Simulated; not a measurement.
# K2Br2O6, r2SCAN: a self-consistent calculation at fixed positions

Program: an electronic-structure code (development build), plane waves with its own PAW datasets. The cell is a known structure type with other elements put in, at an estimated volume. It was generated, and needn't be a real material.

## Input

Lengths are in Å, energies in eV and positions fractional. Keys for the starting density, mixing and convergence are left out.

```yaml
crystal:
  lattice:
    - [4.667621, 0.0, 0.0]
    - [0.0, 5.613243, 0.0]
    - [2.21337, 0.0, 6.666875]
  atoms:
    - { symbol: K, position: [0.6469, 0.25, 0.7086] }
    - { symbol: K, position: [0.3531, 0.75, 0.2914] }
    - { symbol: Br, position: [0.9465, 0.25, 0.1745] }
    - { symbol: Br, position: [0.0535, 0.75, 0.8255] }
    - { symbol: O, position: [0.2844, 0.25, 0.1165] }
    - { symbol: O, position: [0.7156, 0.75, 0.8835] }
    - { symbol: O, position: [0.8399, 0.4639, 0.3057] }
    - { symbol: O, position: [0.1601, 0.9639, 0.6943] }
    - { symbol: O, position: [0.1601, 0.5361, 0.6943] }
    - { symbol: O, position: [0.8399, 0.0361, 0.3057] }
kpoints:
  mp_grid: { grid: [4, 3, 3], shift: [0.0, 0.5, 0.5] }
magnetization:
  spin_polarized: false
scf:
  occupations: { method: cold, width: 0.0217 }
  lower_state_search: "off"
hamiltonian:
  pseudopotentials: { kind: paw }
  xc: r2scan
basis:
  ecutwfc: 500
```

## Result

- Free energy: -12069.3012 eV per cell, -1206.9301 eV per atom (its zero depends on the PAW datasets)
- Energy extrapolated to zero smearing: -12069.3012 eV per cell
- Valence electrons: 68
- k-points at the start of the run: 14
- Spin: not polarised

Electrons near each atom are the smooth valence density's integral over a sphere (radii in Å: K 1.40, Br 1.40, O 0.95). The spheres may overlap, only waves up to 11 Å⁻¹ are summed, and the values aren't ionic charges.

| Atom | Electrons |
|---|---|
| K 1 | 7.83 |
| K 2 | 7.83 |
| Br 3 | 10.61 |
| Br 4 | 10.61 |
| O 5 | 6.01 |
| O 6 | 6.01 |
| O 7 | 6.01 |
| O 8 | 6.01 |
| O 9 | 6.01 |
| O 10 | 6.01 |

Long-wave Fourier components of the smooth valence density, as the integral over the cell of the density times exp(-iG·r), in electrons:

| h k l | d, Å | Re | Im |
|---|---|---|---|
| 0 0 1 | 6.667 | 1.74 | 0.00 |
| 1 0 0 | 4.430 | 9.00 | 0.00 |
| 1 0 1 | 4.380 | 2.32 | 0.00 |
| 0 1 1 | 4.294 | -6.10 | 0.00 |
| 0 1 -1 | 4.294 | 6.10 | 0.00 |
| 1 1 0 | 3.477 | 5.37 | 0.00 |
| 1 -1 0 | 3.477 | -5.37 | 0.00 |
| 1 1 1 | 3.453 | -22.2 | 0.00 |
| 1 -1 1 | 3.453 | 22.2 | 0.00 |
| 0 0 2 | 3.333 | -26.4 | 0.00 |
| 1 0 -1 | 3.248 | -3.05 | 0.00 |
| 1 0 2 | 3.190 | -18.6 | 0.00 |
| 0 1 2 | 2.866 | -14.7 | 0.00 |
| 0 1 -2 | 2.866 | 14.7 | 0.00 |

This state isn't known to be the ground state.
